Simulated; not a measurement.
# GdInAg2, a composed functional: a self-consistent calculation at fixed positions

Program: an electronic-structure code (development build), plane waves with its own PAW datasets. The cell is a known structure type with other elements put in, at an estimated volume. It was generated, and needn't be a real material.

## Input

Lengths are in Å, energies in eV and positions fractional. Keys for the starting density, mixing and convergence are left out.

```yaml
crystal:
  lattice:
    - [0.0, 3.452256, 3.452256]
    - [3.452256, 0.0, 3.452256]
    - [3.452256, 3.452256, 0.0]
  atoms:
    - { symbol: Gd, position: [0.0, 0.0, 0.0] }
    - { symbol: In, position: [0.5, 0.5, 0.5] }
    - { symbol: Ag, position: [0.25, 0.25, 0.25] }
    - { symbol: Ag, position: [0.75, 0.75, 0.75] }
kpoints:
  mp_grid: { grid: [5, 5, 5], shift: [0.0, 0.0, 0.0] }
magnetization:
  spin_polarized: false
scf:
  occupations: { method: cold, width: 0.2481 }
  lower_state_search: "off"
hamiltonian:
  pseudopotentials: { kind: paw }
  xc: { exchange: rpbe, correlation: pbe }
basis:
  ecutwfc: 420
```

## Result

- Free energy: -30140.0690 eV per cell, -7535.0173 eV per atom (its zero depends on the PAW datasets)
- Energy extrapolated to zero smearing: -30139.9934 eV per cell
- Valence electrons: 69
- k-points at the start of the run: 10
- Spin: not polarised

Electrons near each atom are the smooth valence density's integral over a sphere (radii in Å: Gd 1.40, In 1.40, Ag 1.40). The spheres may overlap, only waves up to 11 Å⁻¹ are summed, and the values aren't ionic charges.

| Atom | Electrons |
|---|---|
| Gd 1 | 15.93 |
| In 2 | 11.51 |
| Ag 3 | 18.16 |
| Ag 4 | 18.16 |

Long-wave Fourier components of the smooth valence density, as its integral over the cell times exp(-iG·r), in electrons:

| h k l | d, Å | Re | Im |
|---|---|---|---|
| 0 1 0 | 3.986 | 3.54 | 0.00 |
| 1 0 0 | 3.986 | 3.54 | 0.00 |
| 1 1 1 | 3.986 | 3.54 | 0.00 |
| 0 0 1 | 3.986 | 3.54 | 0.00 |
| 0 1 1 | 3.452 | -7.49 | 0.00 |
| 1 0 1 | 3.452 | -7.49 | 0.00 |
| 1 1 0 | 3.452 | -7.49 | 0.00 |
| 1 1 2 | 2.441 | 35.8 | 0.00 |
| 1 2 1 | 2.441 | 35.8 | 0.00 |
| 1 -1 0 | 2.441 | 35.8 | 0.00 |
| 2 1 1 | 2.441 | 35.8 | 0.00 |
| 0 1 -1 | 2.441 | 35.8 | 0.00 |
| 1 0 -1 | 2.441 | 35.8 | 0.00 |
| 2 2 1 | 2.082 | 2.05 | 0.00 |

A later search on this cell and these settings reached a state 1.4 meV per atom lower, so the state above isn't the ground state.
